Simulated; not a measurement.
# Hg2F2, r2SCANh: a self-consistent calculation at fixed positions

Program: an electronic-structure code (development build), plane waves with its own PAW datasets. The cell is strained, with displaced atoms. It was generated, and needn't be a real material.

## Input

Lengths are in Å, energies in eV and positions fractional. Keys for the starting density, mixing and convergence are left out.

```yaml
crystal:
  lattice:
    - [-0.017592, 3.655511, 0.01374]
    - [3.633381, -0.017592, 0.046895]
    - [1.738065, 1.7985, -5.430476]
  atoms:
    - { symbol: Hg, position: [0.129008, 0.13684, 0.789233] }
    - { symbol: Hg, position: [0.913751, 0.922225, 0.190532] }
    - { symbol: F, position: [0.340377, 0.321787, 0.351518] }
    - { symbol: F, position: [0.605909, 0.733439, 0.632527] }
kpoints:
  mp_grid: { grid: [4, 4, 2], shift: [0, 0, 0] }
magnetization:
  spin_polarized: false
scf:
  occupations: { method: fermi_dirac }
hamiltonian:
  pseudopotentials: { kind: paw }
  xc: r2scanh
basis:
  ecutwfc: 500
```

## Result

The hybrid ran on the mesh above. Its free energy and density were then corrected to a 5×5×4 mesh, by adding the change that an r2SCAN run showed between the two meshes.

- Free energy: -29270.5396 eV per cell, -7317.6349 eV per atom (its zero depends on the PAW datasets)
- Valence electrons: 54
- k-points at the start of the run: 20
- Spin: not polarised

Electrons near each atom are the smooth valence density's integral over a sphere (radii in Å: Hg 1.40, F 0.96). The spheres may overlap, only waves up to 11 Å⁻¹ are summed, and the values aren't ionic charges.

| Atom | Electrons |
|---|---|
| Hg 1 | 18.76 |
| Hg 2 | 18.74 |
| F 3 | 6.67 |
| F 4 | 6.68 |

Long-wave Fourier components of the smooth valence density, as its integral over the cell times exp(-iG·r), in electrons:

| h k l | d, Å | Re | Im |
|---|---|---|---|
| 0 0 1 | 5.459 | 2.17 | 0.24 |
| 1 0 0 | 3.474 | 13.7 | -4.23 |
| 0 1 0 | 3.474 | 18.2 | -3.45 |
| 1 0 1 | 3.458 | 21.4 | -1.98 |
| 0 1 1 | 3.420 | 16.1 | -1.97 |
| 0 0 2 | 2.730 | -20.4 | -2.55 |
| 0 1 -1 | 2.605 | 1.71 | -0.19 |
| 1 -1 0 | 2.589 | 30.4 | 4.17 |
| 1 0 -1 | 2.589 | 2.63 | 2.68 |
| 1 0 2 | 2.569 | 2.64 | 2.32 |
| 1 1 1 | 2.564 | 30.8 | -5.01 |
| 0 1 2 | 2.538 | 4.33 | -0.40 |
| 1 -1 1 | 2.351 | -1.73 | -2.55 |
| 1 1 0 | 2.342 | -0.70 | -1.38 |

This state isn't known to be the ground state.
